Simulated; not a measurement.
# Zn2Pr2, PBE: a self-consistent calculation at fixed positions

Program: an electronic-structure code (development build), plane waves with its own PAW datasets. The cell matches entry 1538181 of the Crystallography Open Database, at 1.004 times its volume per atom.

## Input

Lengths are in Å, energies in eV and positions fractional. Keys for the starting density, mixing and convergence are left out.

```yaml
crystal:
  lattice:
    - [3.68280235, 3.68280235, 0.0]
    - [3.68280235, -3.68280235, 0.0]
    - [0.0, 0.0, 3.68280235]
  atoms:
    - { symbol: Zn, position: [0.0, 0.5, 0.5], spin: 0.0 }
    - { symbol: Zn, position: [0.5, 0.0, 0.5], spin: 0.0 }
    - { symbol: Pr, position: [0.0, 0.0, 0.0], spin: 2.0 }
    - { symbol: Pr, position: [0.5, 0.5, 0.0], spin: 2.0 }
kpoints:
  mp_grid: { grid: [4, 4, 5], shift: [0.0, 0.0, 0.5] }
magnetization:
  spin_polarized: true
scf:
  occupations: { method: gaussian, width: 0.036 }
hamiltonian:
  pseudopotentials: { kind: paw }
  xc: pbe
basis:
  ecutwfc: 420
```

## Result

- Free energy: -20508.1610 eV per cell, -5127.0402 eV per atom (its zero depends on the PAW datasets)
- Energy extrapolated to zero smearing: -20508.1589 eV per cell
- Valence electrons: 50
- k-points at the start of the run: 42 (the crystal's symmetry wasn't imposed)
- Spin: collinear
- Total spin moment of the cell: about 5.3 μB

Electrons near each atom are the smooth valence density's integral over a sphere (radii in Å: Zn 1.40, Pr 1.40). The spheres may overlap, only waves up to 11 Å⁻¹ are summed, and the values aren't ionic charges. The spin moments are the program's own, from other spheres that don't overlap.

| Atom | Electrons | Spin moment, μB |
|---|---|---|
| Zn 1 | 11.22 | 0.06 |
| Zn 2 | 11.22 | 0.06 |
| Pr 3 | 10.44 | 2.31 |
| Pr 4 | 10.44 | 2.31 |

Long-wave Fourier components of the smooth valence density, as its integral over the cell times exp(-iG·r), in electrons:

| h k l | d, Å | Re | Im |
|---|---|---|---|
| 0 0 1 | 3.683 | -4.34 | 0.00 |
| 1 1 0 | 3.683 | -4.35 | 0.00 |
| 1 -1 0 | 3.683 | -4.35 | 0.00 |
| 1 1 1 | 2.604 | 24.4 | 0.00 |
| 1 1 -1 | 2.604 | 24.4 | 0.00 |
| 1 -1 1 | 2.604 | 24.4 | 0.00 |
| 1 -1 -1 | 2.604 | 24.4 | 0.00 |
| 2 0 0 | 2.604 | 24.4 | 0.00 |
| 0 2 0 | 2.604 | 24.4 | 0.00 |
| 1 2 0 | 2.329 | -0.02 | 0.00 |
| 1 -2 0 | 2.329 | 0.02 | 0.00 |
| 2 0 1 | 2.126 | -7.27 | 0.00 |
| 2 0 -1 | 2.126 | -7.28 | 0.00 |
| 0 2 1 | 2.126 | -7.27 | 0.00 |

This state isn't known to be the ground state. An open f shell has many self-consistent states, and a run often ends in a higher one.
